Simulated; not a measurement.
# Al4Er2, HSE06: a self-consistent calculation at fixed positions

Program: an electronic-structure code (development build), plane waves with its own PAW datasets. The cell is a known structure type with other elements put in, at an estimated volume. It was generated, and needn't be a real material.

## Input

Lengths are in Å, energies in eV and positions fractional. Keys for the starting density, mixing and convergence are left out.

```yaml
crystal:
  lattice:
    - [0.0, 3.860429, 3.860429]
    - [3.860429, 0.0, 3.860429]
    - [3.860429, 3.860429, 0.0]
  atoms:
    - { symbol: Al, position: [0.625, 0.625, 0.625] }
    - { symbol: Al, position: [0.125, 0.625, 0.625] }
    - { symbol: Al, position: [0.625, 0.625, 0.125] }
    - { symbol: Al, position: [0.625, 0.125, 0.625] }
    - { symbol: Er, position: [0.0, 0.0, 0.0] }
    - { symbol: Er, position: [0.25, 0.25, 0.25] }
kpoints:
  mp_grid: { grid: [2, 2, 2], shift: [0, 0, 0] }
magnetization:
  spin_polarized: false
scf:
  occupations: { method: fermi_dirac }
hamiltonian:
  pseudopotentials: { kind: paw }
  xc: hse06
basis:
  ecutwfc: 420
```

## Result

The hybrid ran on the mesh above. Its free energy and density were then corrected to a 4×4×4 mesh, by adding the change that a PBE run showed between the two meshes.

- Free energy: -26321.7027 eV per cell, -4386.9505 eV per atom (its zero depends on the PAW datasets)
- Valence electrons: 56
- Spin: not polarised

Electrons near each atom are the smooth valence density's integral over a sphere (radii in Å: Al 1.40, Er 1.40). The spheres may overlap, only waves up to 11 Å⁻¹ are summed, and the values aren't ionic charges.

| Atom | Electrons |
|---|---|
| Al 1 | 2.23 |
| Al 2 | 2.23 |
| Al 3 | 2.23 |
| Al 4 | 2.23 |
| Er 5 | 20.14 |
| Er 6 | 20.14 |

Long-wave Fourier components of the smooth valence density, as its integral over the cell times exp(-iG·r), in electrons:

| h k l | d, Å | Re | Im |
|---|---|---|---|
| 0 0 1 | 4.458 | 15.7 | -15.7 |
| 0 1 0 | 4.458 | 15.7 | -15.7 |
| 1 0 0 | 4.458 | 15.7 | -15.7 |
| 1 1 1 | 4.458 | 15.7 | 15.7 |
| 0 1 -1 | 2.730 | 27.3 | 0.00 |
| 1 0 -1 | 2.730 | 27.3 | 0.00 |
| 1 1 2 | 2.730 | 27.2 | 0.00 |
| 1 2 1 | 2.730 | 27.3 | 0.00 |
| 1 -1 0 | 2.730 | 27.2 | 0.00 |
| 2 1 1 | 2.730 | 27.3 | 0.00 |
| 0 1 2 | 2.328 | 12.1 | 12.1 |
| 0 2 1 | 2.328 | 12.1 | 12.1 |
| 1 0 2 | 2.328 | 12.1 | 12.1 |
| 1 1 -1 | 2.328 | 12.1 | -12.1 |

A later search on this cell and these settings reached a lower state, so the state above isn't the ground state.
